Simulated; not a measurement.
# In2Pt2Ce2, r2SCAN: a self-consistent calculation at fixed positions

Program: an electronic-structure code (development build), plane waves with its own PAW datasets. The cell is a known structure type with other elements put in, at an estimated volume. It was generated, and needn't be a real material.

## Input

Lengths are in Å, energies in eV and positions fractional. Keys for the starting density, mixing and convergence are left out.

```yaml
crystal:
  lattice:
    - [2.30994387, 4.00093792, 0.0]
    - [-2.30994387, 4.00093792, 0.0]
    - [0.0, 0.0, 8.21994786]
  atoms:
    - { symbol: In, position: [0.3333, 0.3334, 0.2289] }
    - { symbol: In, position: [0.6666, 0.6667, 0.7289] }
    - { symbol: Pt, position: [0.3333, 0.3334, 0.77] }
    - { symbol: Pt, position: [0.6666, 0.6667, 0.27] }
    - { symbol: Ce, position: [0.0, 0.0, 0.0042] }
    - { symbol: Ce, position: [0.0, 0.0, 0.5042] }
kpoints:
  mp_grid: { grid: [5, 5, 3], shift: [0.0, 0.0, 0.5] }
magnetization:
  spin_polarized: false
scf:
  occupations: { method: fermi_dirac }
  lower_state_search: standard
hamiltonian:
  pseudopotentials: { kind: paw }
  xc: r2scan
basis:
  ecutwfc: 500
```

## Result

- Free energy: -49481.3676 eV per cell, -8246.8946 eV per atom (its zero depends on the PAW datasets)
- Energy extrapolated to zero smearing: -49481.1304 eV per cell
- Valence electrons: 86
- k-points at the start of the run: 24
- Spin: not polarised

Electrons near each atom are the smooth valence density's integral over a sphere (radii in Å: In 1.40, Pt 1.40, Ce 1.40). The spheres may overlap, only waves up to 11 Å⁻¹ are summed, and the values aren't ionic charges.

| Atom | Electrons |
|---|---|
| In 1 | 11.68 |
| In 2 | 11.68 |
| Pt 3 | 17.00 |
| Pt 4 | 17.00 |
| Ce 5 | 9.19 |
| Ce 6 | 9.19 |

Long-wave Fourier components of the smooth valence density, as its integral over the cell times exp(-iG·r), in electrons:

| h k l | d, Å | Re | Im |
|---|---|---|---|
| 0 0 2 | 4.110 | -31.2 | 1.09 |
| 0 1 0 | 4.001 | -9.55 | 0.01 |
| 1 0 0 | 4.001 | -9.55 | -0.01 |
| 1 1 0 | 4.001 | -9.54 | 0.00 |
| 0 1 1 | 3.597 | 6.74 | -4.78 |
| 0 1 -1 | 3.597 | -6.74 | -4.78 |
| 1 0 1 | 3.597 | 6.74 | -4.78 |
| 1 0 -1 | 3.597 | -6.74 | -4.78 |
| 1 1 1 | 3.597 | -6.74 | 4.78 |
| 1 1 -1 | 3.597 | 6.74 | 4.78 |
| 0 1 2 | 2.867 | 25.4 | -1.11 |
| 0 1 -2 | 2.867 | 25.4 | 1.10 |
| 1 0 2 | 2.867 | 25.4 | -1.10 |
| 1 0 -2 | 2.867 | 25.4 | 1.11 |

This state isn't known to be the ground state.
